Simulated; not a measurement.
# BeH3, a composed functional: a self-consistent calculation at fixed positions

Program: an electronic-structure code (development build), plane waves with its own PAW datasets. The cell is a crystal's, with a point defect. It was generated, and needn't be a real material.

## Input

Lengths are in Å, energies in eV and positions fractional. Keys for the starting density, mixing and convergence are left out.

```yaml
crystal:
  lattice:
    - [3.384305, -0.019493, -0.073257]
    - [-0.019493, 3.347333, 0.032308]
    - [-0.073257, 0.032308, 3.341252]
  atoms:
    - { symbol: Be, position: [0.055062, 0.004258, 0.996781] }
    - { symbol: H, position: [0.982541, 0.008489, 0.478483] }
    - { symbol: H, position: [0.531666, 0.979026, 0.032523] }
    - { symbol: H, position: [0.981009, 0.502269, 0.987877] }
kpoints:
  mp_grid: { grid: [3, 3, 3], shift: [0, 0, 0] }
magnetization:
  spin_polarized: false
scf:
  occupations: { method: methfessel_paxton, width: 0.0508 }
hamiltonian:
  pseudopotentials: { kind: paw }
  xc:
    exchange: pbe
    correlation: pbe
    exx: { coeff: 0.15, omega: 0.317 }
basis:
  ecutwfc: 420
```

## Result

The hybrid ran on the mesh above. Its free energy and density were then corrected to a 5×5×5 mesh, by adding the change that a PBE run showed between the two meshes.

- Free energy: -137.9193 eV per cell, -34.4798 eV per atom (its zero depends on the PAW datasets)
- Valence electrons: 5
- k-points at the start of the run: 14
- Spin: not polarised

Electrons near each atom are the smooth valence density's integral over a sphere (radii in Å: Be 1.31, H 0.66). The spheres may overlap, only waves up to 11 Å⁻¹ are summed, and the values aren't ionic charges.

| Atom | Electrons |
|---|---|
| Be 1 | 1.81 |
| H 2 | 0.59 |
| H 3 | 0.58 |
| H 4 | 0.59 |

Long-wave Fourier components of the smooth valence density, as its integral over the cell times exp(-iG·r), in electrons:

| h k l | d, Å | Re | Im |
|---|---|---|---|
| 1 0 0 | 3.382 | 1.32 | 0.07 |
| 0 1 0 | 3.347 | 1.30 | 0.05 |
| 0 0 1 | 3.338 | 1.30 | -0.19 |
| 1 0 -1 | 2.429 | -0.35 | -0.03 |
| 1 -1 0 | 2.392 | -0.33 | 0.11 |
| 0 1 1 | 2.386 | -0.37 | -0.13 |
| 1 1 0 | 2.366 | -0.36 | -0.07 |
| 0 1 -1 | 2.341 | -0.37 | 0.32 |
| 1 0 1 | 2.326 | -0.31 | 0.09 |
| 1 -1 -1 | 1.986 | -1.19 | 0.03 |
| 1 1 -1 | 1.946 | -1.14 | -0.02 |
| 1 1 1 | 1.915 | -1.11 | -0.05 |
| 1 -1 1 | 1.905 | -1.05 | -0.02 |
| 2 0 0 | 1.691 | 0.86 | 0.03 |

This state isn't known to be the ground state.
